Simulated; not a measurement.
# Fe2Cr4S8, PBE: a self-consistent calculation at fixed positions

Program: an electronic-structure code (development build), plane waves with its own PAW datasets. The cell is a slab in vacuum. It was generated, and needn't be a real material.

## Input

Lengths are in Å, energies in eV and positions fractional. Keys for the starting density, mixing and convergence are left out.

```yaml
crystal:
  lattice:
    - [6.895158, 0.0, 0.0]
    - [-3.57042, -6.193565, 0.0]
    - [0.0, 0.0, 21.89602442]
  atoms:
    - { symbol: Fe, position: [0.129201, 0.963124, 0.43459809] }
    - { symbol: Fe, position: [0.41845, 0.541634, 0.50600106] }
    - { symbol: Cr, position: [0.854516, 0.559273, 0.60315793] }
    - { symbol: Cr, position: [0.878933, 0.062065, 0.61180168] }
    - { symbol: Cr, position: [0.728011, 0.237351, 0.46102165] }
    - { symbol: Cr, position: [0.397636, 0.081992, 0.58998711] }
    - { symbol: S, position: [0.564225, 0.947237, 0.53695928] }
    - { symbol: S, position: [0.940473, 0.106486, 0.39621465] }
    - { symbol: S, position: [0.412944, 0.5705, 0.38819833] }
    - { symbol: S, position: [0.447931, 0.068168, 0.39485594] }
    - { symbol: S, position: [0.574084, 0.372985, 0.54988184] }
    - { symbol: S, position: [0.893297, 0.534754, 0.40977223] }
    - { symbol: S, position: [0.063134, 0.440806, 0.52631504] }
    - { symbol: S, position: [0.093979, 0.921673, 0.54060307] }
kpoints:
  mp_grid: { grid: [3, 3, 1], shift: [0.0, 0.5, 0.0] }
magnetization:
  spin_polarized: false
scf:
  occupations: { method: fermi_dirac }
  lower_state_search: "off"
hamiltonian:
  pseudopotentials: { kind: paw }
  xc: pbe
efield:
  axis: 3
  dipole_correction: true
basis:
  ecutwfc: 420
```

## Result

- Free energy: -29677.1173 eV per cell, -2119.7941 eV per atom (its zero depends on the PAW datasets)
- Energy extrapolated to zero smearing: -29676.5661 eV per cell
- Valence electrons: 136
- k-points at the start of the run: 5
- Spin: not polarised

Electrons near each atom are the smooth valence density's integral over a sphere (radii in Å: Fe 1.40, Cr 1.40, S 1.32). The spheres may overlap, only waves up to 11 Å⁻¹ are summed, and the values aren't ionic charges.

| Atom | Electrons |
|---|---|
| Fe 1 | 15.71 |
| Fe 2 | 15.48 |
| Cr 3 | 13.18 |
| Cr 4 | 12.72 |
| Cr 5 | 13.57 |
| Cr 6 | 13.97 |
| S 7 | 5.39 |
| S 8 | 5.11 |
| S 9 | 4.85 |
| S 10 | 5.31 |
| S 11 | 5.91 |
| S 12 | 5.12 |
| S 13 | 5.25 |
| S 14 | 5.42 |

Long-wave Fourier components of the smooth valence density, as its integral over the cell times exp(-iG·r), in electrons:

| h k l | d, Å | Re | Im |
|---|---|---|---|
| 0 0 1 | 21.896 | -119 | 6.98 |
| 0 0 2 | 10.948 | 75.6 | -10.7 |
| 0 0 3 | 7.299 | -24.6 | 9.29 |
| 0 1 0 | 6.194 | 11.8 | -15.0 |
| 1 -1 0 | 6.075 | -2.98 | -16.2 |
| 1 0 0 | 5.974 | 1.43 | 5.78 |
| 0 1 1 | 5.960 | -7.51 | 13.7 |
| 0 1 -1 | 5.960 | -9.64 | 12.6 |
| 1 -1 1 | 5.854 | 5.51 | 13.0 |
| 1 -1 -1 | 5.854 | 0.03 | 14.6 |
| 1 0 1 | 5.763 | -7.55 | -2.39 |
| 1 0 -1 | 5.763 | 9.21 | -4.47 |
| 0 0 4 | 5.474 | -14.8 | -3.16 |
| 0 1 2 | 5.391 | -1.07 | -7.84 |

This state isn't known to be the ground state.
